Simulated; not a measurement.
# Ni2Fe2O6, r2SCAN: a self-consistent calculation at fixed positions

Program: an electronic-structure code (development build), plane waves with its own PAW datasets. The cell is a known structure type with other elements put in, at an estimated volume. It was generated, and needn't be a real material.

## Input

Lengths are in Å, energies in eV and positions fractional. Keys for the starting density, mixing and convergence are left out.

```yaml
crystal:
  lattice:
    - [2.26338058, -1.57719548, -4.03885666]
    - [0.0, 2.75869369, -4.03885666]
    - [3.02137996, 1.57719548, 4.03885666]
  atoms:
    - { symbol: Ni, position: [0.353, 0.353, 0.059] }
    - { symbol: Ni, position: [0.647, 0.647, 0.941] }
    - { symbol: Fe, position: [0.142, 0.142, 0.426] }
    - { symbol: Fe, position: [0.858, 0.858, 0.574] }
    - { symbol: O, position: [0.555, 0.945, 0.75] }
    - { symbol: O, position: [0.25, 0.555, 0.75] }
    - { symbol: O, position: [0.945, 0.25, 0.75] }
    - { symbol: O, position: [0.445, 0.055, 0.25] }
    - { symbol: O, position: [0.75, 0.445, 0.25] }
    - { symbol: O, position: [0.055, 0.75, 0.25] }
kpoints:
  mp_grid: { grid: [5, 5, 4], shift: [0.0, 0.0, 0.5] }
magnetization:
  spin_polarized: false
scf:
  occupations: { method: gaussian, width: 0.01 }
  lower_state_search: "off"
hamiltonian:
  pseudopotentials: { kind: paw }
  xc: r2scan
basis:
  ecutwfc: 500
```

## Result

- Free energy: -24069.0059 eV per cell, -2406.9006 eV per atom (its zero depends on the PAW datasets)
- Energy extrapolated to zero smearing: -24069.0059 eV per cell
- Valence electrons: 104
- k-points at the start of the run: 50
- Spin: not polarised

Electrons near each atom are the smooth valence density's integral over a sphere (radii in Å: Ni 1.38, Fe 1.40, O 0.95). The spheres may overlap, only waves up to 11 Å⁻¹ are summed, and the values aren't ionic charges.

| Atom | Electrons |
|---|---|
| Ni 1 | 18.29 |
| Ni 2 | 18.29 |
| Fe 3 | 16.53 |
| Fe 4 | 16.53 |
| O 5 | 5.70 |
| O 6 | 5.70 |
| O 7 | 5.70 |
| O 8 | 5.70 |
| O 9 | 5.70 |
| O 10 | 5.70 |

Long-wave Fourier components of the smooth valence density, as its integral over the cell times exp(-iG·r), in electrons:

| h k l | d, Å | Re | Im |
|---|---|---|---|
| 0 0 1 | 4.467 | 4.93 | 0.00 |
| 1 1 -1 | 4.039 | -1.88 | 0.00 |
| 1 0 0 | 4.039 | -1.88 | 0.00 |
| 0 1 0 | 4.039 | -1.88 | 0.00 |
| 0 1 -1 | 3.580 | -16.2 | 0.00 |
| 1 1 0 | 3.580 | -16.2 | 0.00 |
| 1 0 -1 | 3.580 | -16.2 | 0.00 |
| 1 0 1 | 2.628 | -37.7 | 0.00 |
| 1 1 -2 | 2.628 | -37.7 | 0.00 |
| 0 1 1 | 2.628 | -37.7 | 0.00 |
| 2 1 -1 | 2.446 | 33.1 | 0.00 |
| 1 2 -1 | 2.446 | 33.1 | 0.00 |
| 1 -1 0 | 2.446 | 33.1 | 0.00 |
| 0 1 -2 | 2.265 | -2.52 | 0.00 |

This state isn't known to be the ground state.
